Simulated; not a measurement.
# Ir2Cr6, PBE: a self-consistent calculation at fixed positions

Program: an electronic-structure code (development build), plane waves with its own PAW datasets. The cell matches entry 1524369 of the Crystallography Open Database, at 1.006 times its volume per atom.

## Input

Lengths are in Å, energies in eV and positions fractional. Keys for the starting density, mixing and convergence are left out.

```yaml
crystal:
  lattice:
    - [4.693943, 0.0, 0.0]
    - [0.0, 4.693943, 0.0]
    - [0.0, 0.0, 4.693943]
  atoms:
    - { symbol: Ir, position: [0.0, 0.0, 0.0], spin: 1, spin_axis: [1.0, 0.0, 0.0] }
    - { symbol: Ir, position: [0.5, 0.5, 0.5], spin: 1, spin_axis: [-0.5, 0.86602, 0.0] }
    - { symbol: Cr, position: [0.25, 0.0, 0.5], spin: 3, spin_axis: [-0.49999, -0.86603, 0.0] }
    - { symbol: Cr, position: [0.5, 0.75, 0.0], spin: 3, spin_axis: [1.0, 1.0e-05, 0.0] }
    - { symbol: Cr, position: [0.75, 0.0, 0.5], spin: 3, spin_axis: [-0.50002, 0.86602, 0.0] }
    - { symbol: Cr, position: [0.5, 0.25, 0.0], spin: 3, spin_axis: [-0.49998, -0.86604, 0.0] }
    - { symbol: Cr, position: [0.0, 0.5, 0.75], spin: 3, spin_axis: [1.0, 3.0e-05, 0.0] }
    - { symbol: Cr, position: [0.0, 0.5, 0.25], spin: 3, spin_axis: [-0.50003, 0.86601, 0.0] }
kpoints:
  mp_grid: { grid: [4, 4, 4], shift: [0.0, 0.0, 0.0] }
magnetization:
  noncollinear: true
  spin_orbit: false
scf:
  occupations: { method: cold, width: 0.1151 }
hamiltonian:
  pseudopotentials: { kind: paw }
  xc: pbe
basis:
  ecutwfc: 420
```

## Result

- Free energy: -44137.5441 eV per cell, -5517.1930 eV per atom (its zero depends on the PAW datasets)
- Energy extrapolated to zero smearing: -44137.5462 eV per cell
- Valence electrons: 118
- k-points at the start of the run: 36
- Spin: spinor wavefunctions
- Total spin moment of the cell: about (0.0, 0.0, 0.0) μB

Electrons near each atom are the smooth valence density's integral over a sphere (radii in Å: Ir 1.40, Cr 1.40). The spheres may overlap, only waves up to 11 Å⁻¹ are summed, and the values aren't ionic charges. The spin moments are the program's own, under a smooth weight round each atom that overlaps its neighbours', so an atom can show some of a neighbour's spin and they needn't add up to the total.

| Atom | Electrons | Spin moment (x, y, z), μB |
|---|---|---|
| Ir 1 | 16.28 | 0.00, 0.00, 0.00 |
| Ir 2 | 16.28 | 0.00, 0.00, 0.00 |
| Cr 3 | 13.79 | 0.00, -1.10, 0.00 |
| Cr 4 | 13.79 | 0.95, 0.55, 0.00 |
| Cr 5 | 13.79 | 0.00, 1.10, 0.00 |
| Cr 6 | 13.79 | -0.95, -0.55, 0.00 |
| Cr 7 | 13.79 | 0.95, -0.55, 0.00 |
| Cr 8 | 13.79 | -0.95, 0.55, 0.00 |

Long-wave Fourier components of the smooth valence density, as its integral over the cell times exp(-iG·r), in electrons:

| h k l | d, Å | Re | Im |
|---|---|---|---|
| 0 1 1 | 3.319 | 1.74 | 0.00 |
| 0 1 -1 | 3.319 | 1.74 | 0.00 |
| 1 0 1 | 3.319 | 1.74 | 0.00 |
| 1 0 -1 | 3.319 | 1.74 | 0.00 |
| 1 1 0 | 3.319 | 1.74 | 0.00 |
| 1 -1 0 | 3.319 | 1.74 | 0.00 |
| 0 0 2 | 2.347 | 30.2 | 0.00 |
| 0 2 0 | 2.347 | 30.2 | 0.00 |
| 2 0 0 | 2.347 | 30.2 | 0.00 |
| 0 1 2 | 2.099 | 27.6 | 0.00 |
| 0 1 -2 | 2.099 | 27.6 | 0.00 |
| 0 2 1 | 2.099 | -27.6 | 0.00 |
| 0 2 -1 | 2.099 | -27.6 | 0.00 |
| 1 0 2 | 2.099 | -27.6 | 0.00 |

This state isn't known to be the ground state.
